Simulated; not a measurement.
# O7As2Mg2, r2SCAN: a self-consistent calculation at fixed positions

Program: an electronic-structure code (development build), plane waves with its own PAW datasets. The cell is a slab in vacuum. It was generated, and needn't be a real material.

## Input

Lengths are in Å, energies in eV and positions fractional. Keys for the starting density, mixing and convergence are left out.

```yaml
crystal:
  lattice:
    - [4.693934, 0.0, 0.0]
    - [0.572544, -5.366178, 0.0]
    - [0.0, 0.0, 21.13354637]
  atoms:
    - { symbol: O, position: [0.315153, 0.974499, 0.43693558] }
    - { symbol: O, position: [0.929028, 0.422797, 0.57254583] }
    - { symbol: O, position: [0.767807, 0.809891, 0.48997197] }
    - { symbol: O, position: [0.419676, 0.15037, 0.59779585] }
    - { symbol: As, position: [0.113985, 0.205534, 0.40220415] }
    - { symbol: As, position: [0.998064, 0.632634, 0.53504158] }
    - { symbol: O, position: [0.799476, 0.30481, 0.43819799] }
    - { symbol: O, position: [0.283687, 0.449425, 0.48922859] }
    - { symbol: O, position: [0.167011, 0.726735, 0.59078044] }
    - { symbol: Mg, position: [0.535258, 0.622703, 0.40961914] }
    - { symbol: Mg, position: [0.552608, 0.142337, 0.5076548] }
kpoints:
  mp_grid: { grid: [4, 4, 1], shift: [0.0, 0.5, 0.0] }
magnetization:
  spin_polarized: false
scf:
  occupations: { method: fermi_dirac, width: 0.0151 }
  lower_state_search: "off"
hamiltonian:
  pseudopotentials: { kind: paw }
  xc: r2scan
efield:
  axis: 3
  dipole_correction: true
basis:
  ecutwfc: 500
```

## Result

- Free energy: -17551.0699 eV per cell, -1595.5518 eV per atom (its zero depends on the PAW datasets)
- Energy extrapolated to zero smearing: -17551.0633 eV per cell
- Valence electrons: 92
- k-points at the start of the run: 8
- Spin: not polarised

Electrons near each atom are the smooth valence density's integral over a sphere (radii in Å: O 0.95, As 1.40, Mg 1.40). The spheres may overlap, only waves up to 11 Å⁻¹ are summed, and the values aren't ionic charges.

| Atom | Electrons |
|---|---|
| O 1 | 5.85 |
| O 2 | 6.05 |
| O 3 | 5.86 |
| O 4 | 5.23 |
| As 5 | 15.34 |
| As 6 | 18.27 |
| O 7 | 5.82 |
| O 8 | 5.71 |
| O 9 | 5.77 |
| Mg 10 | 8.87 |
| Mg 11 | 9.57 |

Long-wave Fourier components of the smooth valence density, as the integral over the cell of the density times exp(-iG·r), in electrons:

| h k l | d, Å | Re | Im |
|---|---|---|---|
| 0 0 1 | 21.134 | -83.0 | -5.97 |
| 0 0 2 | 10.567 | 59.3 | 9.26 |
| 0 0 3 | 7.045 | -29.3 | -8.58 |
| 0 1 0 | 5.366 | -7.82 | -6.35 |
| 0 0 4 | 5.283 | 2.60 | 4.41 |
| 0 1 1 | 5.201 | 1.17 | 2.31 |
| 0 1 -1 | 5.201 | 13.9 | 6.87 |
| 0 1 2 | 4.785 | 4.05 | 4.30 |
| 0 1 -2 | 4.785 | -17.2 | -4.69 |
| 1 0 0 | 4.667 | 7.36 | -8.15 |
| 1 0 1 | 4.558 | -7.41 | 8.18 |
| 1 0 -1 | 4.558 | -5.57 | 3.59 |
| 1 0 2 | 4.269 | 5.60 | -5.26 |
| 1 0 -2 | 4.269 | 2.76 | 5.00 |

This state isn't known to be the ground state.
